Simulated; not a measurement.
# Li2RhCl, PBE: a self-consistent calculation at fixed positions

Program: an electronic-structure code (development build), plane waves with its own PAW datasets. The cell is a known structure type with other elements put in, then strained and with its atoms displaced. It was generated, and needn't be a real material.

## Input

Lengths are in Å, energies in eV and positions fractional. Keys for the starting density, mixing and convergence are left out.

```yaml
crystal:
  lattice:
    - [-0.00804, 3.163535, 3.065882]
    - [3.247982, -0.106131, 3.163973]
    - [3.179249, 3.192894, -0.037399]
  atoms:
    - { symbol: Li, position: [0.233023, 0.252925, 0.247472] }
    - { symbol: Li, position: [0.515682, 0.504859, 0.497153] }
    - { symbol: Rh, position: [0.740434, 0.762152, 0.753467] }
    - { symbol: Cl, position: [0.015961, 0.979212, 0.001642] }
kpoints:
  mp_grid: { grid: [5, 5, 5], shift: [0.5, 0.5, 0.5] }
magnetization:
  spin_polarized: false
scf:
  occupations: { method: fermi_dirac }
  lower_state_search: "off"
hamiltonian:
  pseudopotentials: { kind: paw }
  xc: pbe
basis:
  ecutwfc: 420
```

## Result

- Free energy: -7892.0344 eV per cell, -1973.0086 eV per atom (its zero depends on the PAW datasets)
- Energy extrapolated to zero smearing: -7891.9743 eV per cell
- Valence electrons: 30
- k-points at the start of the run: 63
- Spin: not polarised

Electrons near each atom are the smooth valence density's integral over a sphere (radii in Å: Li 1.40, Rh 1.40, Cl 1.28). The spheres may overlap, only waves up to 11 Å⁻¹ are summed, and the values aren't ionic charges.

| Atom | Electrons |
|---|---|
| Li 1 | 2.53 |
| Li 2 | 2.69 |
| Rh 3 | 16.06 |
| Cl 4 | 6.15 |

Long-wave Fourier components of the smooth valence density, as its integral over the cell times exp(-iG·r), in electrons:

| h k l | d, Å | Re | Im |
|---|---|---|---|
| 0 1 0 | 3.792 | 3.29 | 11.2 |
| 0 0 1 | 3.686 | 2.61 | 10.4 |
| 1 0 0 | 3.639 | 1.70 | 10.2 |
| 1 1 1 | 3.629 | 1.58 | -10.1 |
| 1 0 1 | 3.228 | -7.61 | -1.26 |
| 0 1 1 | 3.216 | -7.55 | 1.56 |
| 1 1 0 | 3.131 | -7.47 | -0.13 |
| 1 -1 0 | 2.305 | 13.3 | 0.74 |
| 0 1 -1 | 2.297 | 13.3 | -0.29 |
| 1 2 1 | 2.264 | 13.0 | -0.71 |
| 1 1 2 | 2.253 | 13.0 | -0.42 |
| 1 0 -1 | 2.223 | 12.9 | 0.44 |
| 2 1 1 | 2.202 | 12.7 | 0.02 |
| 1 -1 1 | 1.980 | -0.74 | 4.87 |

This state isn't known to be the ground state.
